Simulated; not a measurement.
# TmTl2O8K3, PBE: a self-consistent calculation at fixed positions

Program: an electronic-structure code (development build), plane waves with its own PAW datasets. The cell is a known structure type with other elements put in, at an estimated volume. It was generated, and needn't be a real material.

## Input

Lengths are in Å, energies in eV and positions fractional. Keys for the starting density, mixing and convergence are left out.

```yaml
crystal:
  lattice:
    - [6.163871, 0.0, 0.0]
    - [-3.081936, 5.338071, 0.0]
    - [0.0, 0.0, 7.981935]
  atoms:
    - { symbol: Tm, position: [0.0, 0.0, 0.5] }
    - { symbol: Tl, position: [0.6667, 0.3333, 0.7474] }
    - { symbol: Tl, position: [0.3333, 0.6667, 0.2526] }
    - { symbol: O, position: [0.6667, 0.3333, 0.9595] }
    - { symbol: O, position: [0.3333, 0.6667, 0.0405] }
    - { symbol: K, position: [0.6667, 0.3333, 0.2961] }
    - { symbol: K, position: [0.3333, 0.6667, 0.7039] }
    - { symbol: K, position: [0.0, 0.0, 0.0] }
    - { symbol: O, position: [0.3499, 0.175, 0.6693] }
    - { symbol: O, position: [0.825, 0.1749, 0.6693] }
    - { symbol: O, position: [0.8251, 0.6501, 0.6693] }
    - { symbol: O, position: [0.175, 0.3499, 0.3307] }
    - { symbol: O, position: [0.1749, 0.825, 0.3307] }
    - { symbol: O, position: [0.6501, 0.8251, 0.3307] }
kpoints:
  mp_grid: { grid: [4, 4, 3], shift: [0.0, 0.0, 0.5] }
magnetization:
  spin_polarized: false
scf:
  occupations: { method: fermi_dirac }
  lower_state_search: "off"
hamiltonian:
  pseudopotentials: { kind: paw }
  xc: pbe
basis:
  ecutwfc: 420
```

## Result

- Free energy: -44934.1935 eV per cell, -3209.5853 eV per atom (its zero depends on the PAW datasets)
- Energy extrapolated to zero smearing: -44933.9096 eV per cell
- Valence electrons: 124
- k-points at the start of the run: 17
- Spin: not polarised

Electrons near each atom are the smooth valence density's integral over a sphere (radii in Å: Tm 1.40, Tl 1.40, O 0.95, K 1.40). The spheres may overlap, only waves up to 11 Å⁻¹ are summed, and the values aren't ionic charges.

| Atom | Electrons |
|---|---|
| Tm 1 | 20.84 |
| Tl 2 | 13.47 |
| Tl 3 | 13.47 |
| O 4 | 5.77 |
| O 5 | 5.77 |
| K 6 | 7.81 |
| K 7 | 7.81 |
| K 8 | 7.76 |
| O 9 | 5.73 |
| O 10 | 5.73 |
| O 11 | 5.73 |
| O 12 | 5.73 |
| O 13 | 5.73 |
| O 14 | 5.73 |

Long-wave Fourier components of the smooth valence density, as its integral over the cell times exp(-iG·r), in electrons:

| h k l | d, Å | Re | Im |
|---|---|---|---|
| 0 0 1 | 7.982 | -24.0 | 0.00 |
| 0 1 0 | 5.338 | 7.59 | 0.00 |
| 1 0 0 | 5.338 | 7.59 | 0.00 |
| 1 -1 0 | 5.338 | 7.57 | 0.00 |
| 0 1 1 | 4.437 | -0.47 | 0.00 |
| 0 1 -1 | 4.437 | -33.5 | 0.00 |
| 1 0 1 | 4.437 | -33.5 | 0.00 |
| 1 0 -1 | 4.437 | -0.47 | 0.00 |
| 1 -1 1 | 4.437 | -0.47 | 0.00 |
| 1 -1 -1 | 4.437 | -33.5 | 0.00 |
| 0 0 2 | 3.991 | -10.8 | 0.00 |
| 0 1 2 | 3.196 | 28.3 | 0.00 |
| 0 1 -2 | 3.196 | 26.5 | 0.00 |
| 1 0 2 | 3.196 | 26.5 | 0.00 |

This state isn't known to be the ground state.
